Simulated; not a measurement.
# Rb2MoNaF6, PBE: a self-consistent calculation at fixed positions

Program: an electronic-structure code (development build), plane waves with its own PAW datasets. The cell is disordered. It was generated, and needn't be a real material.

## Input

Lengths are in Å, energies in eV and positions fractional. Keys for the starting density, mixing and convergence are left out.

```yaml
crystal:
  lattice:
    - [5.395843, 0.532113, 1.57483]
    - [1.548398, 5.769084, 0.38604]
    - [-0.735431, -0.206051, 5.157008]
  atoms:
    - { symbol: Rb, position: [0.235066, 0.790929, 0.768696] }
    - { symbol: Rb, position: [0.719684, 0.628942, 0.183965] }
    - { symbol: Mo, position: [0.665783, 0.021243, 0.628512] }
    - { symbol: Na, position: [0.287303, 0.202004, 0.175919] }
    - { symbol: F, position: [0.87959, 0.449079, 0.613678] }
    - { symbol: F, position: [0.722782, 0.103285, 0.070017] }
    - { symbol: F, position: [0.030519, 0.854522, 0.259791] }
    - { symbol: F, position: [0.120428, 0.564663, 0.406944] }
    - { symbol: F, position: [0.716683, 0.308309, 0.848705] }
    - { symbol: F, position: [0.469412, 0.38745, 0.44657] }
kpoints:
  mp_grid: { grid: [4, 3, 4], shift: [0.5, 0.5, 0.0] }
magnetization:
  spin_polarized: false
scf:
  occupations: { method: fermi_dirac }
  lower_state_search: "off"
hamiltonian:
  pseudopotentials: { kind: paw }
  xc: pbe
basis:
  ecutwfc: 420
```

## Result

- Free energy: -17816.9865 eV per cell, -1781.6987 eV per atom (its zero depends on the PAW datasets)
- Energy extrapolated to zero smearing: -17816.7848 eV per cell
- Valence electrons: 83
- k-points at the start of the run: 24
- Spin: not polarised

Electrons near each atom are the smooth valence density's integral over a sphere (radii in Å: Rb 1.40, Mo 1.40, Na 1.40, F 0.96). The spheres may overlap, only waves up to 11 Å⁻¹ are summed, and the values aren't ionic charges.

| Atom | Electrons |
|---|---|
| Rb 1 | 7.53 |
| Rb 2 | 7.54 |
| Mo 3 | 12.17 |
| Na 4 | 8.30 |
| F 5 | 6.59 |
| F 6 | 6.66 |
| F 7 | 6.66 |
| F 8 | 6.66 |
| F 9 | 6.66 |
| F 10 | 6.65 |

Long-wave Fourier components of the smooth valence density, as its integral over the cell times exp(-iG·r), in electrons:

| h k l | d, Å | Re | Im |
|---|---|---|---|
| 0 1 0 | 5.582 | 0.26 | -6.10 |
| 1 0 0 | 5.215 | -1.05 | 12.1 |
| 0 0 1 | 5.153 | -8.12 | -4.03 |
| 1 1 0 | 4.764 | 3.33 | 17.4 |
| 1 0 1 | 3.979 | -11.9 | -1.57 |
| 0 1 -1 | 3.914 | 7.32 | -6.61 |
| 0 1 1 | 3.670 | 11.7 | -0.84 |
| 1 1 1 | 3.652 | 10.4 | 0.08 |
| 1 0 -1 | 3.417 | 9.33 | 7.60 |
| 1 1 -1 | 3.362 | -1.19 | -16.6 |
| 1 -1 0 | 3.268 | -11.6 | -8.73 |
| 1 2 0 | 2.942 | 4.35 | 15.3 |
| 1 -1 1 | 2.941 | -3.37 | -23.8 |
| 0 2 0 | 2.791 | 3.28 | 0.61 |

This state isn't known to be the ground state.
